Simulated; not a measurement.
# Ga5UNi, PBE +U: a self-consistent calculation at fixed positions

Program: an electronic-structure code (development build), plane waves with its own PAW datasets. The cell matches entry 1527880 of the Crystallography Open Database, at 1.023 times its volume per atom.

## Input

Lengths are in Å, energies in eV and positions fractional. Keys for the starting density, mixing and convergence are left out.

```yaml
crystal:
  lattice:
    - [4.26310309, 0.0, 0.0]
    - [0.0, 4.26310309, 0.0]
    - [0.0, 0.0, 6.82539834]
  atoms:
    - { symbol: Ga, position: [0.0, 0.5, 0.3129] }
    - { symbol: Ga, position: [0.5, 0.0, 0.3129] }
    - { symbol: Ga, position: [0.0, 0.5, 0.6871] }
    - { symbol: Ga, position: [0.5, 0.0, 0.6871] }
    - { symbol: Ga, position: [0.5, 0.5, 0.0] }
    - { symbol: U, position: [0.0, 0.0, 0.0], spin: 2.0 }
    - { symbol: Ni, position: [0.0, 0.0, 0.5], spin: 2.0 }
kpoints:
  mp_grid: { grid: [4, 4, 3], shift: [0.5, 0.5, 0.0] }
magnetization:
  spin_polarized: true
scf:
  occupations: { method: gaussian, width: 0.0208 }
hamiltonian:
  pseudopotentials: { kind: paw }
  xc: pbe
  hubbard:
    projectors: all-electron-ortho-atomic
    sites: [{ species: U, l: f, u_eff: 5.41 }]
basis:
  ecutwfc: 420
```

## Result

- Free energy: -38845.5422 eV per cell, -5549.3632 eV per atom (its zero depends on the PAW datasets)
- Energy extrapolated to zero smearing: -38845.5414 eV per cell
- Valence electrons: 97
- k-points at the start of the run: 6
- Spin: collinear
- Total spin moment of the cell: about 2.5 μB

Electrons near each atom are the smooth valence density's integral over a sphere (radii in Å: Ga 1.40, U 1.40, Ni 1.38). The spheres may overlap, only waves up to 11 Å⁻¹ are summed, and the values aren't ionic charges. The spin moments are the program's own, from other spheres that don't overlap.

| Atom | Electrons | Spin moment, μB |
|---|---|---|
| Ga 1 | 12.17 | -0.03 |
| Ga 2 | 12.17 | -0.03 |
| Ga 3 | 12.17 | -0.03 |
| Ga 4 | 12.17 | -0.03 |
| Ga 5 | 12.02 | -0.01 |
| U 6 | 11.04 | 2.56 |
| Ni 7 | 17.97 | -0.05 |

Eigenvalues of the Hubbard occupation matrices (spin up; spin down):

- U 6 5f: 0.01 0.01 0.01 0.02 0.92 0.92 0.92; 0.01 0.01 0.01 0.01 0.01 0.02 0.02

Long-wave Fourier components of the smooth valence density, as the integral over the cell of the density times exp(-iG·r), in electrons:

| h k l | d, Å | Re | Im |
|---|---|---|---|
| 0 0 1 | 6.825 | -11.9 | 0.00 |
| 0 1 0 | 4.263 | 13.6 | 0.00 |
| 1 0 0 | 4.263 | 13.6 | 0.00 |
| 0 1 1 | 3.616 | -17.6 | 0.00 |
| 0 1 -1 | 3.616 | -17.6 | 0.00 |
| 1 0 1 | 3.616 | -17.6 | 0.00 |
| 1 0 -1 | 3.616 | -17.6 | 0.00 |
| 0 0 2 | 3.413 | 3.60 | 0.00 |
| 1 1 0 | 3.014 | -8.15 | 0.00 |
| 1 -1 0 | 3.014 | -8.15 | 0.00 |
| 1 1 1 | 2.757 | 13.6 | 0.00 |
| 1 1 -1 | 2.757 | 13.6 | 0.00 |
| 1 -1 1 | 2.757 | 13.6 | 0.00 |
| 1 -1 -1 | 2.757 | 13.6 | 0.00 |

This state isn't known to be the ground state. An open f shell has many self-consistent states, and a run often ends in a higher one.
